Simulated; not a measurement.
# Se4P4Y4, LDA: a self-consistent calculation at fixed positions

Program: an electronic-structure code (development build), plane waves with its own PAW datasets. The cell is a known structure type with other elements put in, then strained and with its atoms displaced. It was generated, and needn't be a real material.

## Input

Lengths are in Å, energies in eV and positions fractional. Keys for the starting density, mixing and convergence are left out.

```yaml
crystal:
  lattice:
    - [3.921593, 0.027826, 0.010743]
    - [0.02783, 3.910034, 0.028018]
    - [0.046971, 0.122483, 17.368318]
  atoms:
    - { symbol: Se, position: [0.267323, 0.787087, 0.19913] }
    - { symbol: Se, position: [0.225574, 0.77735, 0.680372] }
    - { symbol: Se, position: [0.759661, 0.251054, 0.809173] }
    - { symbol: Se, position: [0.762385, 0.289006, 0.297842] }
    - { symbol: P, position: [0.263167, 0.265707, 0.00663] }
    - { symbol: P, position: [0.300597, 0.233302, 0.50208] }
    - { symbol: P, position: [0.741568, 0.704009, 0.99757] }
    - { symbol: P, position: [0.669569, 0.811816, 0.501095] }
    - { symbol: "Y", position: [0.242693, 0.706314, 0.367323] }
    - { symbol: "Y", position: [0.221764, 0.767458, 0.859896] }
    - { symbol: "Y", position: [0.784636, 0.196165, 0.651819] }
    - { symbol: "Y", position: [0.727688, 0.293207, 0.149236] }
kpoints:
  mp_grid: { grid: [5, 5, 1], shift: [0.5, 0.5, 0.0] }
magnetization:
  spin_polarized: false
scf:
  occupations: { method: fermi_dirac, width: 0.0164 }
  lower_state_search: "off"
hamiltonian:
  pseudopotentials: { kind: paw }
  xc: lda
total_charge: -1
basis:
  ecutwfc: 420
```

## Result

- Free energy: -39424.3518 eV per cell, -3285.3626 eV per atom (its zero depends on the PAW datasets)
- Energy extrapolated to zero smearing: -39424.3497 eV per cell
- Valence electrons: 129
- k-points at the start of the run: 13
- Spin: not polarised

Electrons near each atom are the smooth valence density's integral over a sphere (radii in Å: Se 1.40, P 1.39, Y 1.40). The spheres may overlap, only waves up to 11 Å⁻¹ are summed, and the values aren't ionic charges.

| Atom | Electrons |
|---|---|
| Se 1 | 15.21 |
| Se 2 | 15.33 |
| Se 3 | 15.24 |
| Se 4 | 15.25 |
| P 5 | 4.27 |
| P 6 | 4.51 |
| P 7 | 4.29 |
| P 8 | 4.52 |
| Y 9 | 8.89 |
| Y 10 | 8.87 |
| Y 11 | 9.08 |
| Y 12 | 8.98 |

Long-wave Fourier components of the smooth valence density, as its integral over the cell times exp(-iG·r), in electrons:

| h k l | d, Å | Re | Im |
|---|---|---|---|
| 0 0 1 | 17.367 | -0.91 | -0.68 |
| 0 0 2 | 8.683 | -36.9 | -1.49 |
| 0 0 3 | 5.789 | -0.05 | 5.67 |
| 0 0 4 | 4.342 | -6.22 | 4.29 |
| 1 0 0 | 3.921 | 1.80 | -0.10 |
| 0 1 0 | 3.909 | 1.59 | -0.13 |
| 1 0 1 | 3.829 | -0.66 | 8.28 |
| 0 1 1 | 3.826 | -2.18 | 4.74 |
| 1 0 -1 | 3.821 | 0.00 | -2.63 |
| 0 1 -1 | 3.803 | -2.02 | -9.71 |
| 0 1 2 | 3.584 | 6.35 | -3.13 |
| 1 0 2 | 3.581 | -12.0 | -2.47 |
| 1 0 -2 | 3.567 | 3.67 | -5.19 |
| 0 1 -2 | 3.546 | -8.38 | 9.68 |

This state isn't known to be the ground state.
